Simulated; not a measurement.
# Mg2Te2, PBE: a self-consistent calculation at fixed positions

Program: an electronic-structure code (development build), plane waves with its own PAW datasets. The cell is strained, with displaced atoms. It was generated, and needn't be a real material.

## Input

Lengths are in Å, energies in eV and positions fractional. Keys for the starting density, mixing and convergence are left out.

```yaml
crystal:
  lattice:
    - [2.254513, 3.912293, 0.003918]
    - [-2.218241, 3.891351, 0.021594]
    - [-0.028664, 0.023886, 7.302814]
  atoms:
    - { symbol: Mg, position: [0.334014, 0.322241, 0.98705] }
    - { symbol: Mg, position: [0.679141, 0.646994, 0.514443] }
    - { symbol: Te, position: [0.322516, 0.317645, 0.402509] }
    - { symbol: Te, position: [0.663176, 0.660669, 0.870834] }
kpoints:
  mp_grid: { grid: [5, 5, 3], shift: [0.0, 0.0, 0.5] }
magnetization:
  spin_polarized: false
scf:
  occupations: { method: fermi_dirac, width: 0.0192 }
  lower_state_search: "off"
hamiltonian:
  pseudopotentials: { kind: paw }
  xc: pbe
basis:
  ecutwfc: 420
```

## Result

- Free energy: -17810.7086 eV per cell, -4452.6771 eV per atom (its zero depends on the PAW datasets)
- Energy extrapolated to zero smearing: -17810.7086 eV per cell
- Valence electrons: 52
- k-points at the start of the run: 38
- Spin: not polarised

Electrons near each atom are the smooth valence density's integral over a sphere (radii in Å: Mg 1.40, Te 1.40). The spheres may overlap, only waves up to 11 Å⁻¹ are summed, and the values aren't ionic charges.

| Atom | Electrons |
|---|---|
| Mg 1 | 8.91 |
| Mg 2 | 9.08 |
| Te 3 | 14.28 |
| Te 4 | 14.33 |

Long-wave Fourier components of the smooth valence density, as its integral over the cell times exp(-iG·r), in electrons:

| h k l | d, Å | Re | Im |
|---|---|---|---|
| 0 0 1 | 7.303 | -1.92 | 3.73 |
| 1 1 0 | 3.902 | -20.4 | -1.89 |
| 1 0 0 | 3.896 | -18.3 | -0.18 |
| 0 1 0 | 3.865 | -18.9 | -1.50 |
| 0 0 2 | 3.651 | 18.2 | 21.2 |
| 1 1 1 | 3.451 | 13.2 | -0.62 |
| 1 0 -1 | 3.443 | 11.6 | 2.76 |
| 1 0 1 | 3.432 | -12.6 | -1.09 |
| 1 1 -1 | 3.432 | -10.1 | -0.14 |
| 0 1 1 | 3.430 | -11.1 | -0.87 |
| 0 1 -1 | 3.402 | 12.8 | 3.58 |
| 1 1 2 | 2.675 | -8.97 | -6.61 |
| 1 0 -2 | 2.669 | -9.19 | 5.15 |
| 0 1 2 | 2.668 | -5.79 | -11.1 |

This state isn't known to be the ground state.
